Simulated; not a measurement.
# Si8Mn8, a composed functional: a self-consistent calculation at fixed positions

Program: an electronic-structure code (development build), plane waves with its own PAW datasets. The cell is a known structure type with other elements put in, at an estimated volume. It was generated, and needn't be a real material.

## Input

Lengths are in Å, energies in eV and positions fractional. Keys for the starting density, mixing and convergence are left out.

```yaml
crystal:
  lattice:
    - [8.046082, 0.0, 0.0]
    - [0.0, 8.046082, 0.0]
    - [0.0, 0.0, 4.486226]
  atoms:
    - { symbol: Si, position: [0.069, 0.069, 0.63] }
    - { symbol: Si, position: [0.431, 0.069, 0.13] }
    - { symbol: Si, position: [0.431, 0.431, 0.63] }
    - { symbol: Si, position: [0.069, 0.431, 0.13] }
    - { symbol: Si, position: [0.569, 0.931, 0.87] }
    - { symbol: Si, position: [0.931, 0.931, 0.37] }
    - { symbol: Si, position: [0.931, 0.569, 0.87] }
    - { symbol: Si, position: [0.569, 0.569, 0.37] }
    - { symbol: Mn, position: [0.1268, 0.1268, 0.133] }
    - { symbol: Mn, position: [0.3732, 0.1268, 0.633] }
    - { symbol: Mn, position: [0.3732, 0.3732, 0.133] }
    - { symbol: Mn, position: [0.1268, 0.3732, 0.633] }
    - { symbol: Mn, position: [0.6268, 0.8732, 0.367] }
    - { symbol: Mn, position: [0.8732, 0.8732, 0.867] }
    - { symbol: Mn, position: [0.8732, 0.6268, 0.367] }
    - { symbol: Mn, position: [0.6268, 0.6268, 0.867] }
kpoints:
  mp_grid: { grid: [3, 3, 4], shift: [0.5, 0.5, 0.5] }
magnetization:
  spin_polarized: false
scf:
  occupations: { method: fermi_dirac }
  lower_state_search: "off"
hamiltonian:
  pseudopotentials: { kind: paw }
  xc: { exchange: { slater: 0.21, rpw86: 0.79 }, correlation: pbesol }
basis:
  ecutwfc: 420
```

## Result

- Free energy: -36340.4997 eV per cell, -2271.2812 eV per atom (its zero depends on the PAW datasets)
- Energy extrapolated to zero smearing: -36340.1083 eV per cell
- Valence electrons: 152
- k-points at the start of the run: 6
- Spin: not polarised

Electrons near each atom are the smooth valence density's integral over a sphere (radii in Å: Si 1.40, Mn 1.40). The spheres may overlap, only waves up to 11 Å⁻¹ are summed, and the values aren't ionic charges.

| Atom | Electrons |
|---|---|
| Si 1 | 4.00 |
| Si 2 | 4.00 |
| Si 3 | 4.00 |
| Si 4 | 4.00 |
| Si 5 | 4.00 |
| Si 6 | 4.00 |
| Si 7 | 4.00 |
| Si 8 | 4.00 |
| Mn 9 | 14.69 |
| Mn 10 | 14.69 |
| Mn 11 | 14.69 |
| Mn 12 | 14.69 |
| Mn 13 | 14.69 |
| Mn 14 | 14.69 |
| Mn 15 | 14.69 |
| Mn 16 | 14.69 |

Long-wave Fourier components of the smooth valence density, as its integral over the cell times exp(-iG·r), in electrons:

| h k l | d, Å | Re | Im |
|---|---|---|---|
| 1 1 0 | 5.689 | -58.6 | 0.00 |
| 1 -1 0 | 5.689 | 58.6 | 0.00 |
| 0 2 0 | 4.023 | 7.97 | 0.00 |
| 2 0 0 | 4.023 | 7.97 | 0.00 |
| 1 1 1 | 3.523 | 22.6 | 0.00 |
| 1 1 -1 | 3.523 | 22.6 | 0.00 |
| 1 -1 1 | 3.523 | 22.6 | 0.00 |
| 1 -1 -1 | 3.523 | 22.6 | 0.00 |
| 2 2 0 | 2.845 | 3.65 | 0.00 |
| 2 -2 0 | 2.845 | 3.65 | 0.00 |
| 1 2 1 | 2.807 | -37.8 | 0.00 |
| 1 2 -1 | 2.807 | 37.8 | 0.00 |
| 1 -2 1 | 2.807 | 37.8 | 0.00 |
| 1 -2 -1 | 2.807 | -37.8 | 0.00 |

This state isn't known to be the ground state.
